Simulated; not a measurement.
# LaCuB3, a composed functional: a self-consistent calculation at fixed positions

Program: an electronic-structure code (development build), plane waves with its own PAW datasets. The cell is a known structure type with other elements put in, at an estimated volume. It was generated, and needn't be a real material.

## Input

Lengths are in Å, energies in eV and positions fractional. Keys for the starting density, mixing and convergence are left out.

```yaml
crystal:
  lattice:
    - [0.0, 3.68395, 0.0]
    - [3.68395, 0.0, 0.0]
    - [1.841975, 1.841975, -4.492688]
  atoms:
    - { symbol: La, position: [0.1336, 0.1336, 0.7328] }
    - { symbol: Cu, position: [0.5204, 0.5204, 0.9592] }
    - { symbol: B, position: [0.8827, 0.3827, 0.2346] }
    - { symbol: B, position: [0.3827, 0.8827, 0.2346] }
    - { symbol: B, position: [0.7515, 0.7515, 0.497] }
kpoints:
  mp_grid: { grid: [3, 3, 3], shift: [0, 0, 0] }
magnetization:
  spin_polarized: false
scf:
  occupations: { method: fermi_dirac }
hamiltonian:
  pseudopotentials: { kind: paw }
  xc: { preset: r2scan0, exx: 0.315 }
basis:
  ecutwfc: 500
```

## Result

The hybrid ran on the mesh above. Its free energy and density were then corrected to a 5×5×4 mesh, by adding the change that an r2SCAN run showed between the two meshes.

- Free energy: -13360.5358 eV per cell, -2672.1072 eV per atom (its zero depends on the PAW datasets)
- Valence electrons: 39
- k-points at the start of the run: 6
- Spin: not polarised

Electrons near each atom are the smooth valence density's integral over a sphere (radii in Å: La 1.40, Cu 1.40, B 1.15). The spheres may overlap, only waves up to 11 Å⁻¹ are summed, and the values aren't ionic charges.

| Atom | Electrons |
|---|---|
| La 1 | 8.38 |
| Cu 2 | 19.34 |
| B 3 | 2.51 |
| B 4 | 2.51 |
| B 5 | 2.67 |

Long-wave Fourier components of the smooth valence density, as its integral over the cell times exp(-iG·r), in electrons:

| h k l | d, Å | Re | Im |
|---|---|---|---|
| 0 0 1 | 4.493 | 13.8 | 6.85 |
| 0 1 0 | 3.409 | -12.1 | -0.03 |
| 0 1 1 | 3.409 | -12.1 | 0.03 |
| 1 0 0 | 3.409 | -12.1 | -0.03 |
| 1 0 1 | 3.409 | -12.1 | 0.03 |
| 1 1 1 | 2.605 | 15.6 | 0.00 |
| 1 -1 0 | 2.605 | 15.6 | 0.00 |
| 0 1 2 | 2.324 | -13.6 | -2.69 |
| 0 1 -1 | 2.324 | -13.6 | 2.69 |
| 1 0 2 | 2.324 | -13.6 | -2.69 |
| 1 0 -1 | 2.324 | -13.6 | 2.69 |
| 1 1 0 | 2.253 | 11.0 | -6.57 |
| 1 1 2 | 2.253 | 11.0 | 6.57 |
| 1 -1 1 | 2.253 | 11.0 | 6.57 |

This state isn't known to be the ground state.
